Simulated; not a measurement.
# S4Nb2Na2O, r2SCAN: a self-consistent calculation at fixed positions

Program: an electronic-structure code (development build), plane waves with its own PAW datasets. The cell is a crystal's, with a point defect. It was generated, and needn't be a real material.

## Input

Lengths are in Å, energies in eV and positions fractional. Keys for the starting density, mixing and convergence are left out.

```yaml
crystal:
  lattice:
    - [1.71813, 2.929223, -0.107739]
    - [-1.701737, 2.919758, -0.092643]
    - [-0.065122, -0.499058, 15.964845]
  atoms:
    - { symbol: S, position: [0.306672, 0.348164, 0.137082] }
    - { symbol: S, position: [0.697488, 0.622815, 0.647231] }
    - { symbol: S, position: [0.336399, 0.306241, 0.357556] }
    - { symbol: S, position: [0.640299, 0.639042, 0.862756] }
    - { symbol: Nb, position: [0.997902, 0.994053, 0.249422] }
    - { symbol: Nb, position: [0.964626, 0.035313, 0.748203] }
    - { symbol: Na, position: [0.003271, 0.007078, 0.996283] }
    - { symbol: Na, position: [0.975514, 0.016361, 0.499247] }
    - { symbol: O, position: [0.254891, 0.40852, 0.896678] }
kpoints:
  mp_grid: { grid: [6, 6, 2], shift: [0.0, 0.0, 0.5] }
magnetization:
  spin_polarized: false
scf:
  occupations: { method: fermi_dirac, width: 0.1035 }
  lower_state_search: "off"
hamiltonian:
  pseudopotentials: { kind: paw }
  xc: r2scan
basis:
  ecutwfc: 500
```

## Result

- Free energy: -16301.1096 eV per cell, -1811.2344 eV per atom (its zero depends on the PAW datasets)
- Energy extrapolated to zero smearing: -16301.0761 eV per cell
- Valence electrons: 74
- k-points at the start of the run: 36
- Spin: not polarised

Electrons near each atom are the smooth valence density's integral over a sphere (radii in Å: S 1.32, Nb 1.40, Na 1.40, O 0.95). The spheres may overlap, only waves up to 11 Å⁻¹ are summed, and the values aren't ionic charges.

| Atom | Electrons |
|---|---|
| S 1 | 5.36 |
| S 2 | 5.48 |
| S 3 | 5.41 |
| S 4 | 5.66 |
| Nb 5 | 11.11 |
| Nb 6 | 11.30 |
| Na 7 | 8.33 |
| Na 8 | 8.22 |
| O 9 | 5.66 |

Long-wave Fourier components of the smooth valence density, as its integral over the cell times exp(-iG·r), in electrons:

| h k l | d, Å | Re | Im |
|---|---|---|---|
| 0 0 1 | 15.938 | 5.08 | 3.84 |
| 0 0 2 | 7.969 | -9.26 | 5.68 |
| 0 0 3 | 5.313 | -0.97 | 5.03 |
| 0 0 4 | 3.985 | 13.6 | 4.50 |
| 0 0 5 | 3.188 | -6.11 | 0.36 |
| 1 0 0 | 2.958 | 21.4 | -2.21 |
| 0 1 0 | 2.944 | 16.7 | -5.43 |
| 1 0 -1 | 2.929 | 5.16 | -4.82 |
| 1 1 0 | 2.920 | 19.4 | 3.30 |
| 0 1 -1 | 2.909 | -0.30 | 1.85 |
| 1 1 -1 | 2.906 | -6.22 | 2.21 |
| 1 0 1 | 2.887 | -5.74 | -5.30 |
| 0 1 1 | 2.882 | -6.08 | -4.24 |
| 1 1 1 | 2.839 | 3.03 | 2.00 |

This state isn't known to be the ground state.
